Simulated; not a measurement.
# Ba2PdO3, PBE: a self-consistent calculation at fixed positions

Program: an electronic-structure code (development build), plane waves with its own PAW datasets. The cell is strained, with displaced atoms. It was generated, and needn't be a real material.

## Input

Lengths are in Å, energies in eV and positions fractional. Keys for the starting density, mixing and convergence are left out.

```yaml
crystal:
  lattice:
    - [0.038318, 0.032517, 3.795607]
    - [0.008648, -4.088873, -0.034584]
    - [6.564282, 2.014045, -1.813913]
  atoms:
    - { symbol: Ba, position: [0.364605, 0.369376, 0.706505] }
    - { symbol: Ba, position: [0.658588, 0.648015, 0.284382] }
    - { symbol: Pd, position: [0.024196, 0.967785, 0.001151] }
    - { symbol: O, position: [0.009691, 0.489768, 0.013563] }
    - { symbol: O, position: [0.15302, 0.138604, 0.297789] }
    - { symbol: O, position: [0.85682, 0.847095, 0.704615] }
kpoints:
  mp_grid: { grid: [5, 5, 3], shift: [0.0, 0.0, 0.0] }
magnetization:
  spin_polarized: false
scf:
  occupations: { method: tetrahedron }
  lower_state_search: "off"
hamiltonian:
  pseudopotentials: { kind: paw }
  xc: pbe
basis:
  ecutwfc: 420
```

## Result

- Free energy: -20578.2491 eV per cell, -3429.7082 eV per atom (its zero depends on the PAW datasets)
- Valence electrons: 56
- k-points at the start of the run: 38
- Spin: not polarised

Electrons near each atom are the smooth valence density's integral over a sphere (radii in Å: Ba 1.40, Pd 1.40, O 0.95). The spheres may overlap, only waves up to 11 Å⁻¹ are summed, and the values aren't ionic charges.

| Atom | Electrons |
|---|---|
| Ba 1 | 7.44 |
| Ba 2 | 7.47 |
| Pd 3 | 17.77 |
| O 4 | 5.69 |
| O 5 | 5.65 |
| O 6 | 5.65 |

Long-wave Fourier components of the smooth valence density, as its integral over the cell times exp(-iG·r), in electrons:

| h k l | d, Å | Re | Im |
|---|---|---|---|
| 0 0 1 | 6.587 | 14.9 | -0.71 |
| 0 1 0 | 3.910 | 8.01 | 3.10 |
| 0 1 -1 | 3.900 | 8.30 | 2.89 |
| 1 0 0 | 3.666 | 18.3 | -2.07 |
| 1 0 -1 | 3.627 | 18.1 | -1.33 |
| 0 0 2 | 3.293 | 1.79 | -1.25 |
| 0 1 1 | 2.999 | 4.56 | 1.89 |
| 0 1 -2 | 2.986 | 4.64 | 0.22 |
| 1 0 1 | 2.900 | 13.0 | -2.36 |
| 1 0 -2 | 2.843 | 12.5 | -1.64 |
| 1 -1 0 | 2.805 | 20.6 | -4.04 |
| 1 1 -1 | 2.758 | 20.8 | -0.48 |
| 1 -1 1 | 2.592 | 1.53 | -2.54 |
| 1 -1 -1 | 2.570 | 2.17 | -3.06 |

This state isn't known to be the ground state.
